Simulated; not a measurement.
# Ni6Zn2Si4, a composed functional +U: a self-consistent calculation at fixed positions

Program: an electronic-structure code (development build), plane waves with its own PAW datasets. The cell is a known structure type with other elements put in, at an estimated volume. It was generated, and needn't be a real material.

## Input

Lengths are in Å, energies in eV and positions fractional. Keys for the starting density, mixing and convergence are left out.

```yaml
crystal:
  lattice:
    - [0.0, 3.204137, 0.0]
    - [5.268085, -1.602068, 0.0]
    - [1.79883, 0.0, -9.172122]
  atoms:
    - { symbol: Ni, position: [0.21879, 0.43758, 0.74873] }
    - { symbol: Ni, position: [0.78121, 0.56242, 0.25127] }
    - { symbol: Ni, position: [0.4968, 0.9936, 0.71032] }
    - { symbol: Ni, position: [0.5032, 0.0064, 0.28968] }
    - { symbol: Ni, position: [0.63894, 0.27788, 0.99695] }
    - { symbol: Ni, position: [0.36106, 0.72212, 0.00305] }
    - { symbol: Zn, position: [0.13845, 0.2769, 0.47466] }
    - { symbol: Zn, position: [0.86155, 0.7231, 0.52534] }
    - { symbol: Si, position: [0.155, 0.31, 0.1849] }
    - { symbol: Si, position: [0.845, 0.69, 0.8151] }
    - { symbol: Si, position: [0.0145, 0.029, 0.8881] }
    - { symbol: Si, position: [0.9855, 0.971, 0.1119] }
kpoints:
  mp_grid: { grid: [6, 4, 2], shift: [0.0, 0.5, 0.5] }
magnetization:
  spin_polarized: false
scf:
  occupations: { method: methfessel_paxton, width: 0.1296 }
  lower_state_search: "off"
hamiltonian:
  pseudopotentials: { kind: paw }
  xc: { exchange: { rpbe: 0.18, b88: 0.82 }, correlation: pbesol }
  hubbard:
    projectors: all-electron-ortho-atomic
    sites: [{ species: Ni, l: d, u_eff: 5.96 }]
basis:
  ecutwfc: 420
```

## Result

- Free energy: -44328.5509 eV per cell, -3694.0459 eV per atom (its zero depends on the PAW datasets)
- Energy extrapolated to zero smearing: -44328.5517 eV per cell
- Valence electrons: 148
- k-points at the start of the run: 24
- Spin: not polarised

Electrons near each atom are the smooth valence density's integral over a sphere (radii in Å: Ni 1.38, Zn 1.40, Si 1.40). The spheres may overlap, only waves up to 11 Å⁻¹ are summed, and the values aren't ionic charges.

| Atom | Electrons |
|---|---|
| Ni 1 | 17.92 |
| Ni 2 | 17.92 |
| Ni 3 | 17.86 |
| Ni 4 | 17.86 |
| Ni 5 | 18.15 |
| Ni 6 | 18.15 |
| Zn 7 | 11.00 |
| Zn 8 | 11.00 |
| Si 9 | 4.14 |
| Si 10 | 4.14 |
| Si 11 | 4.47 |
| Si 12 | 4.47 |

Eigenvalues of the Hubbard occupation matrices (for one spin):

- Ni 1 3d: 0.87 0.89 0.94 0.94 0.95
- Ni 2 3d: 0.87 0.89 0.94 0.94 0.95
- Ni 3 3d: 0.86 0.89 0.93 0.95 0.95
- Ni 4 3d: 0.86 0.89 0.93 0.95 0.95
- Ni 5 3d: 0.84 0.89 0.90 0.95 0.96
- Ni 6 3d: 0.84 0.89 0.90 0.95 0.96

Long-wave Fourier components of the smooth valence density, as its integral over the cell times exp(-iG·r), in electrons:

| h k l | d, Å | Re | Im |
|---|---|---|---|
| 0 0 1 | 9.172 | 11.5 | 0.00 |
| 0 1 0 | 5.170 | -3.53 | 0.00 |
| 0 1 1 | 4.927 | -2.08 | 0.00 |
| 0 0 2 | 4.586 | -11.2 | 0.00 |
| 0 1 -1 | 4.173 | -12.1 | 0.00 |
| 0 1 2 | 3.814 | 0.19 | 0.00 |
| 0 1 -2 | 3.143 | -10.7 | 0.00 |
| 1 0 0 | 3.061 | -25.5 | 0.00 |
| 1 -1 0 | 3.061 | -25.5 | 0.00 |
| 0 0 3 | 3.057 | 28.7 | 0.00 |
| 1 0 1 | 2.954 | 4.06 | 0.00 |
| 1 -1 -1 | 2.954 | 4.05 | 0.00 |
| 0 1 3 | 2.886 | 0.62 | 0.00 |
| 1 0 -1 | 2.855 | -42.2 | 0.00 |

This state isn't known to be the ground state.
